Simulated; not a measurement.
# LaSn, a composed functional: a self-consistent calculation at fixed positions

Program: an electronic-structure code (development build), plane waves with its own PAW datasets. The cell is a known structure type with other elements put in, at an estimated volume. It was generated, and needn't be a real material.

## Input

Lengths are in Å, energies in eV and positions fractional. Keys for the starting density, mixing and convergence are left out.

```yaml
crystal:
  lattice:
    - [0.0, 3.107388, 3.107388]
    - [3.107388, 0.0, 3.107388]
    - [3.107388, 3.107388, 0.0]
  atoms:
    - { symbol: La, position: [0.5, 0.5, 0.5] }
    - { symbol: Sn, position: [0.0, 0.0, 0.0] }
kpoints:
  mp_grid: { grid: [3, 3, 3], shift: [0, 0, 0] }
magnetization:
  spin_polarized: false
scf:
  occupations: { method: fermi_dirac }
hamiltonian:
  pseudopotentials: { kind: paw }
  xc: { preset: r2scan0, exx: 0.218 }
basis:
  ecutwfc: 500
```

## Result

The hybrid ran on the mesh above. Its free energy and density were then corrected to a 5×5×5 mesh, by adding the change that an r2SCAN run showed between the two meshes.

- Free energy: -12304.2522 eV per cell, -6152.1261 eV per atom (its zero depends on the PAW datasets)
- Valence electrons: 25
- k-points at the start of the run: 4
- Spin: not polarised

Electrons near each atom are the smooth valence density's integral over a sphere (radii in Å: La 1.40, Sn 1.40). The spheres may overlap, only waves up to 11 Å⁻¹ are summed, and the values aren't ionic charges.

| Atom | Electrons |
|---|---|
| La 1 | 8.25 |
| Sn 2 | 12.47 |

Long-wave Fourier components of the smooth valence density, as the integral over the cell of the density times exp(-iG·r), in electrons:

| h k l | d, Å | Re | Im |
|---|---|---|---|
| 0 0 1 | 3.588 | 4.25 | 0.00 |
| 0 1 0 | 3.588 | 4.25 | 0.00 |
| 1 0 0 | 3.588 | 4.25 | 0.00 |
| 1 1 1 | 3.588 | 4.25 | 0.00 |
| 0 1 1 | 3.107 | 12.6 | 0.00 |
| 1 0 1 | 3.107 | 12.6 | 0.00 |
| 1 1 0 | 3.107 | 12.6 | 0.00 |
| 0 1 -1 | 2.197 | 7.81 | 0.00 |
| 1 0 -1 | 2.197 | 7.81 | 0.00 |
| 1 1 2 | 2.197 | 7.81 | 0.00 |
| 1 2 1 | 2.197 | 7.81 | 0.00 |
| 1 -1 0 | 2.197 | 7.81 | 0.00 |
| 2 1 1 | 2.197 | 7.81 | 0.00 |
| 0 1 2 | 1.874 | 3.64 | 0.00 |

This state isn't known to be the ground state.
